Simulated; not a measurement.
# Ga3SbPd2, PBE with spin-orbit coupling: a self-consistent calculation at fixed positions

Program: an electronic-structure code (development build), plane waves with its own PAW datasets. The cell is a known structure type with other elements put in, at an estimated volume. It was generated, and needn't be a real material.

## Input

Lengths are in Å, energies in eV and positions fractional. Keys for the starting density, mixing and convergence are left out.

```yaml
crystal:
  lattice:
    - [5.366967, 0.0, 0.0]
    - [-2.683484, 4.647931, 0.0]
    - [0.0, 0.0, 4.215417]
  atoms:
    - { symbol: Ga, position: [0.5, 0.0, 0.5] }
    - { symbol: Ga, position: [0.5, 0.5, 0.5] }
    - { symbol: Ga, position: [0.0, 0.5, 0.5] }
    - { symbol: Sb, position: [0.0, 0.0, 0.0] }
    - { symbol: Pd, position: [0.3333, 0.6667, 0.0] }
    - { symbol: Pd, position: [0.6666, 0.3333, 0.0] }
kpoints:
  mp_grid: { grid: [4, 4, 4], shift: [0.0, 0.0, 0.5] }
magnetization:
  noncollinear: true
  spin_orbit: true
scf:
  occupations: { method: fermi_dirac }
hamiltonian:
  pseudopotentials: { kind: paw_fr }
  xc: pbe
basis:
  ecutwfc: 420
```

## Result

- Free energy: -31787.2680 eV per cell, -5297.8780 eV per atom (its zero depends on the PAW datasets)
- Energy extrapolated to zero smearing: -31787.2311 eV per cell
- Valence electrons: 90
- k-points at the start of the run: 14
- Spin: spinor wavefunctions, with every site's spin moment under 0.01 μB

Electrons near each atom are the smooth valence density's integral over a sphere (radii in Å: Ga 1.40, Sb 1.40, Pd 1.40). The spheres may overlap, only waves up to 11 Å⁻¹ are summed, and the values aren't ionic charges.

| Atom | Electrons |
|---|---|
| Ga 1 | 12.17 |
| Ga 2 | 12.17 |
| Ga 3 | 12.17 |
| Sb 4 | 12.81 |
| Pd 5 | 17.47 |
| Pd 6 | 17.47 |

Long-wave Fourier components of the smooth valence density, as its integral over the cell times exp(-iG·r), in electrons:

| h k l | d, Å | Re | Im |
|---|---|---|---|
| 0 1 0 | 4.648 | -14.1 | 0.00 |
| 1 0 0 | 4.648 | -14.1 | 0.00 |
| 1 -1 0 | 4.648 | -14.1 | 0.00 |
| 0 0 1 | 4.215 | 8.03 | 0.00 |
| 0 1 1 | 3.123 | 6.33 | 0.00 |
| 0 1 -1 | 3.123 | 6.33 | 0.00 |
| 1 0 1 | 3.123 | 6.32 | 0.00 |
| 1 0 -1 | 3.123 | 6.32 | 0.00 |
| 1 -1 1 | 3.123 | 6.32 | 0.00 |
| 1 -1 -1 | 3.123 | 6.32 | 0.00 |
| 1 1 0 | 2.683 | 20.7 | 0.01 |
| 1 -2 0 | 2.683 | 20.7 | 0.01 |
| 2 -1 0 | 2.683 | 20.7 | 0.01 |
| 0 2 0 | 2.324 | 21.1 | 0.00 |

This state isn't known to be the ground state.
